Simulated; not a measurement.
# Ge6ZrCo6, r2SCAN: a self-consistent calculation at fixed positions

Program: an electronic-structure code (development build), plane waves with its own PAW datasets. The cell is a slab in vacuum. It was generated, and needn't be a real material.

## Input

Lengths are in Å, energies in eV and positions fractional. Keys for the starting density, mixing and convergence are left out.

```yaml
crystal:
  lattice:
    - [4.883836, 0.0, 0.0]
    - [0.193898, -7.735442, 0.0]
    - [0.0, 0.0, 19.96488955]
  atoms:
    - { symbol: Ge, position: [0.420959, 0.00476, 0.42574741] }
    - { symbol: Ge, position: [0.913933, 0.008611, 0.50450802] }
    - { symbol: Ge, position: [0.380999, 0.348281, 0.57253786] }
    - { symbol: Ge, position: [0.380066, 0.658196, 0.57371101] }
    - { symbol: Zr, position: [0.408491, 0.998417, 0.57397805] }
    - { symbol: Co, position: [0.637436, 0.248235, 0.46893064] }
    - { symbol: Co, position: [0.88222, 0.247549, 0.57055493] }
    - { symbol: Co, position: [0.16196, 0.242032, 0.47082763] }
    - { symbol: Co, position: [0.161947, 0.748303, 0.46272922] }
    - { symbol: Co, position: [0.882824, 0.74801, 0.57425259] }
    - { symbol: Co, position: [0.657477, 0.739825, 0.456548] }
    - { symbol: Ge, position: [0.433469, 0.492895, 0.42997397] }
    - { symbol: Ge, position: [0.916587, 0.500998, 0.49916253] }
kpoints:
  mp_grid: { grid: [4, 3, 1], shift: [0.5, 0.5, 0.0] }
magnetization:
  spin_polarized: false
scf:
  occupations: { method: fermi_dirac }
  lower_state_search: "off"
hamiltonian:
  pseudopotentials: { kind: paw }
  xc: r2scan
efield:
  axis: 3
  dipole_correction: true
basis:
  ecutwfc: 500
```

## Result

- Free energy: -60794.9223 eV per cell, -4676.5325 eV per atom (its zero depends on the PAW datasets)
- Energy extrapolated to zero smearing: -60794.6629 eV per cell
- Valence electrons: 198
- k-points at the start of the run: 6
- Spin: not polarised

Electrons near each atom are the smooth valence density's integral over a sphere (radii in Å: Ge 1.40, Zr 1.40, Co 1.39). The spheres may overlap, only waves up to 11 Å⁻¹ are summed, and the values aren't ionic charges.

| Atom | Electrons |
|---|---|
| Ge 1 | 13.04 |
| Ge 2 | 13.46 |
| Ge 3 | 13.18 |
| Ge 4 | 13.13 |
| Zr 5 | 9.93 |
| Co 6 | 17.19 |
| Co 7 | 16.80 |
| Co 8 | 17.14 |
| Co 9 | 16.91 |
| Co 10 | 16.61 |
| Co 11 | 16.90 |
| Ge 12 | 13.15 |
| Ge 13 | 13.32 |

Long-wave Fourier components of the smooth valence density, as its integral over the cell times exp(-iG·r), in electrons:

| h k l | d, Å | Re | Im |
|---|---|---|---|
| 0 0 1 | 19.965 | -184 | 5.74 |
| 0 0 2 | 9.982 | 146 | -7.53 |
| 0 1 0 | 7.735 | -4.36 | -1.21 |
| 0 1 1 | 7.213 | 5.12 | 0.18 |
| 0 1 -1 | 7.213 | 3.07 | 3.43 |
| 0 0 3 | 6.655 | -93.8 | 3.12 |
| 0 1 2 | 6.114 | -5.34 | -0.66 |
| 0 1 -2 | 6.114 | -1.18 | -6.17 |
| 0 1 3 | 5.045 | 4.94 | 2.58 |
| 0 1 -3 | 5.045 | -1.27 | 8.61 |
| 0 0 4 | 4.991 | 39.9 | 7.34 |
| 1 0 0 | 4.882 | -5.48 | -0.68 |
| 1 0 1 | 4.743 | -1.16 | 8.73 |
| 1 0 -1 | 4.743 | 6.80 | -9.55 |

This state isn't known to be the ground state.
